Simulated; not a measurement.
# Re4F12, PBE: a self-consistent calculation at fixed positions

Program: an electronic-structure code (development build), plane waves with its own PAW datasets. The cell is a slab in vacuum. It was generated, and needn't be a real material.

## Input

Lengths are in Å, energies in eV and positions fractional. Keys for the starting density, mixing and convergence are left out.

```yaml
crystal:
  lattice:
    - [4.921328, 0.0, 0.0]
    - [-0.478204, -6.996626, 0.0]
    - [0.0, 0.0, 19.97502759]
  atoms:
    - { symbol: Re, position: [0.907096, 0.121834, 0.40049558] }
    - { symbol: Re, position: [0.396617, 0.589966, 0.5318249] }
    - { symbol: Re, position: [0.863214, 0.589362, 0.40705359] }
    - { symbol: Re, position: [0.404846, 0.09061, 0.52785565] }
    - { symbol: F, position: [0.848235, 0.872892, 0.40543735] }
    - { symbol: F, position: [0.319474, 0.345255, 0.53250195] }
    - { symbol: F, position: [0.193654, 0.062725, 0.45231598] }
    - { symbol: F, position: [0.692393, 0.553714, 0.57630476] }
    - { symbol: F, position: [0.696687, 0.125496, 0.48071412] }
    - { symbol: F, position: [0.195806, 0.61838, 0.59481237] }
    - { symbol: F, position: [0.941925, 0.363863, 0.40599963] }
    - { symbol: F, position: [0.467457, 0.827995, 0.53706216] }
    - { symbol: F, position: [0.120684, 0.62429, 0.47813776] }
    - { symbol: F, position: [0.6167, 0.099237, 0.59950442] }
    - { symbol: F, position: [0.616226, 0.57, 0.46618195] }
    - { symbol: F, position: [0.10481, 0.058153, 0.58655126] }
kpoints:
  mp_grid: { grid: [4, 3, 1], shift: [0.0, 0.5, 0.0] }
magnetization:
  spin_polarized: false
scf:
  occupations: { method: fermi_dirac }
hamiltonian:
  pseudopotentials: { kind: paw }
  xc: pbe
basis:
  ecutwfc: 420
efield:
  axis: 3
  dipole_correction: true
  amplitude: -0.264
```

## Result

- Free energy: -53139.5884 eV per cell, -3321.2243 eV per atom (its zero depends on the PAW datasets)
- Energy extrapolated to zero smearing: -53139.3910 eV per cell
- Valence electrons: 144
- k-points at the start of the run: 7
- Spin: not polarised

Electrons near each atom are the smooth valence density's integral over a sphere (radii in Å: Re 1.40, F 0.96). The spheres may overlap, only waves up to 11 Å⁻¹ are summed, and the values aren't ionic charges.

| Atom | Electrons |
|---|---|
| Re 1 | 15.37 |
| Re 2 | 18.04 |
| Re 3 | 15.52 |
| Re 4 | 15.82 |
| F 5 | 6.95 |
| F 6 | 7.04 |
| F 7 | 6.97 |
| F 8 | 6.88 |
| F 9 | 7.02 |
| F 10 | 7.01 |
| F 11 | 7.25 |
| F 12 | 7.08 |
| F 13 | 7.00 |
| F 14 | 6.82 |
| F 15 | 7.21 |
| F 16 | 6.74 |

Long-wave Fourier components of the smooth valence density, as its integral over the cell times exp(-iG·r), in electrons:

| h k l | d, Å | Re | Im |
|---|---|---|---|
| 0 0 1 | 19.975 | -129 | -6.40 |
| 0 0 2 | 9.988 | 90.0 | 8.23 |
| 0 1 0 | 6.997 | -1.28 | -1.46 |
| 0 0 3 | 6.658 | -41.7 | -4.07 |
| 0 1 1 | 6.603 | -0.34 | 1.25 |
| 0 1 -1 | 6.603 | 3.81 | 0.31 |
| 0 1 2 | 5.730 | 0.49 | 0.22 |
| 0 1 -2 | 5.730 | -6.08 | 1.36 |
| 0 0 4 | 4.994 | 0.23 | -3.90 |
| 1 0 0 | 4.910 | -0.52 | 2.53 |
| 0 1 3 | 4.823 | 0.42 | -2.10 |
| 0 1 -3 | 4.823 | 6.97 | -2.32 |
| 1 0 1 | 4.768 | 20.5 | -19.5 |
| 1 0 -1 | 4.768 | -11.4 | 21.1 |

This state isn't known to be the ground state.
